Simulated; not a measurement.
# Sn4Co4Er4, PBE: a self-consistent calculation at fixed positions

Program: an electronic-structure code (development build), plane waves with its own PAW datasets. The cell is strained, with displaced atoms. It was generated, and needn't be a real material.

## Input

Lengths are in Å, energies in eV and positions fractional. Keys for the starting density, mixing and convergence are left out.

```yaml
crystal:
  lattice:
    - [7.28436, 0.033066, -0.051816]
    - [0.020933, 4.589821, -0.004747]
    - [-0.054325, -0.007862, 7.554691]
  atoms:
    - { symbol: Sn, position: [0.742743, 0.217544, 0.630943] }
    - { symbol: Sn, position: [0.733638, 0.738765, 0.133259] }
    - { symbol: Sn, position: [0.242361, 0.225144, 0.89179] }
    - { symbol: Sn, position: [0.253564, 0.755653, 0.381129] }
    - { symbol: Co, position: [0.129889, 0.22677, 0.549859] }
    - { symbol: Co, position: [0.36709, 0.763884, 0.069073] }
    - { symbol: Co, position: [0.627258, 0.247376, 0.956988] }
    - { symbol: Co, position: [0.836883, 0.751729, 0.435938] }
    - { symbol: Er, position: [0.010008, 0.295726, 0.184531] }
    - { symbol: Er, position: [0.4723, 0.734949, 0.668647] }
    - { symbol: Er, position: [0.52056, 0.251272, 0.317885] }
    - { symbol: Er, position: [0.974002, 0.767304, 0.843814] }
kpoints:
  mp_grid: { grid: [3, 4, 3], shift: [0.0, 0.0, 0.5] }
magnetization:
  spin_polarized: false
scf:
  occupations: { method: fermi_dirac }
  lower_state_search: "off"
hamiltonian:
  pseudopotentials: { kind: paw }
  xc: pbe
basis:
  ecutwfc: 420
```

## Result

- Free energy: -92946.9981 eV per cell, -7745.5832 eV per atom (its zero depends on the PAW datasets)
- Energy extrapolated to zero smearing: -92945.7837 eV per cell
- Valence electrons: 212
- k-points at the start of the run: 19
- Spin: not polarised

Electrons near each atom are the smooth valence density's integral over a sphere (radii in Å: Sn 1.40, Co 1.39, Er 1.40). The spheres may overlap, only waves up to 11 Å⁻¹ are summed, and the values aren't ionic charges.

| Atom | Electrons |
|---|---|
| Sn 1 | 12.44 |
| Sn 2 | 12.58 |
| Sn 3 | 12.43 |
| Sn 4 | 12.51 |
| Co 5 | 16.35 |
| Co 6 | 16.49 |
| Co 7 | 16.44 |
| Co 8 | 16.47 |
| Er 9 | 20.08 |
| Er 10 | 20.09 |
| Er 11 | 20.09 |
| Er 12 | 20.05 |

Long-wave Fourier components of the smooth valence density, as its integral over the cell times exp(-iG·r), in electrons:

| h k l | d, Å | Re | Im |
|---|---|---|---|
| 0 0 1 | 7.554 | 1.48 | -7.12 |
| 1 0 0 | 7.284 | -4.03 | 2.70 |
| 1 0 -1 | 5.281 | -3.96 | -1.64 |
| 1 0 1 | 5.206 | -0.45 | 1.67 |
| 0 1 0 | 4.590 | 2.40 | 0.96 |
| 0 1 -1 | 3.926 | 9.82 | -8.15 |
| 0 1 1 | 3.919 | -13.3 | 6.90 |
| 1 1 0 | 3.899 | -1.10 | -4.40 |
| 1 -1 0 | 3.867 | -0.34 | 0.67 |
| 0 0 2 | 3.777 | 6.09 | -0.25 |
| 2 0 0 | 3.642 | 15.7 | -0.32 |
| 1 1 -1 | 3.478 | 6.54 | -4.05 |
| 1 1 1 | 3.452 | 2.85 | 11.8 |
| 1 -1 -1 | 3.451 | -11.3 | -14.2 |

This state isn't known to be the ground state.
